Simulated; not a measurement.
# Rb2I6Pt, r2SCAN0: a self-consistent calculation at fixed positions

Program: an electronic-structure code (development build), plane waves with its own PAW datasets. The cell matches entry 7222602 of the Crystallography Open Database, at 1.044 times its volume per atom.

## Input

Lengths are in Å, energies in eV and positions fractional. Keys for the starting density, mixing and convergence are left out.

```yaml
crystal:
  lattice:
    - [0.0, 5.690389, 5.690389]
    - [5.690389, 0.0, 5.690389]
    - [5.690389, 5.690389, 0.0]
  atoms:
    - { symbol: Rb, position: [0.25, 0.25, 0.25] }
    - { symbol: Rb, position: [0.75, 0.75, 0.75] }
    - { symbol: I, position: [0.2392, 0.2392, 0.7608] }
    - { symbol: I, position: [0.7608, 0.7608, 0.2392] }
    - { symbol: I, position: [0.7608, 0.2392, 0.2392] }
    - { symbol: I, position: [0.2392, 0.7608, 0.7608] }
    - { symbol: I, position: [0.2392, 0.7608, 0.2392] }
    - { symbol: I, position: [0.7608, 0.2392, 0.7608] }
    - { symbol: Pt, position: [0.0, 0.0, 0.0] }
kpoints:
  mp_grid: { grid: [2, 2, 2], shift: [0, 0, 0] }
magnetization:
  spin_polarized: false
scf:
  occupations: { method: fermi_dirac }
hamiltonian:
  pseudopotentials: { kind: paw }
  xc: r2scan0
basis:
  ecutwfc: 500
```

## Result

The hybrid ran on the mesh above. Its free energy and density were then corrected to a 3×3×3 mesh, by adding the change that an r2SCAN run showed between the two meshes.

- Free energy: -64266.0577 eV per cell, -7140.6731 eV per atom (its zero depends on the PAW datasets)
- Valence electrons: 138
- k-points at the start of the run: 3
- Spin: not polarised

Electrons near each atom are the smooth valence density's integral over a sphere (radii in Å: Rb 1.40, I 1.40, Pt 1.40). The spheres may overlap, only waves up to 11 Å⁻¹ are summed, and the values aren't ionic charges.

| Atom | Electrons |
|---|---|
| Rb 1 | 7.43 |
| Rb 2 | 7.43 |
| I 3 | 15.07 |
| I 4 | 15.07 |
| I 5 | 15.07 |
| I 6 | 15.07 |
| I 7 | 15.07 |
| I 8 | 15.07 |
| Pt 9 | 16.88 |

Long-wave Fourier components of the smooth valence density, as its integral over the cell times exp(-iG·r), in electrons:

| h k l | d, Å | Re | Im |
|---|---|---|---|
| 0 0 1 | 6.571 | 22.1 | 0.00 |
| 0 1 0 | 6.571 | 22.1 | 0.00 |
| 1 0 0 | 6.571 | 22.1 | 0.00 |
| 1 1 1 | 6.571 | 22.1 | 0.00 |
| 0 1 1 | 5.690 | 30.6 | 0.00 |
| 1 0 1 | 5.690 | 30.6 | 0.00 |
| 1 1 0 | 5.690 | 30.6 | 0.00 |
| 0 1 -1 | 4.024 | -0.29 | 0.00 |
| 1 0 -1 | 4.024 | -0.29 | 0.00 |
| 1 1 2 | 4.024 | -0.29 | 0.00 |
| 1 -1 0 | 4.024 | -0.29 | 0.00 |
| 1 2 1 | 4.024 | -0.29 | 0.00 |
| 2 1 1 | 4.024 | -0.29 | 0.00 |
| 1 1 -1 | 3.431 | 10.6 | 0.00 |

This state isn't known to be the ground state.
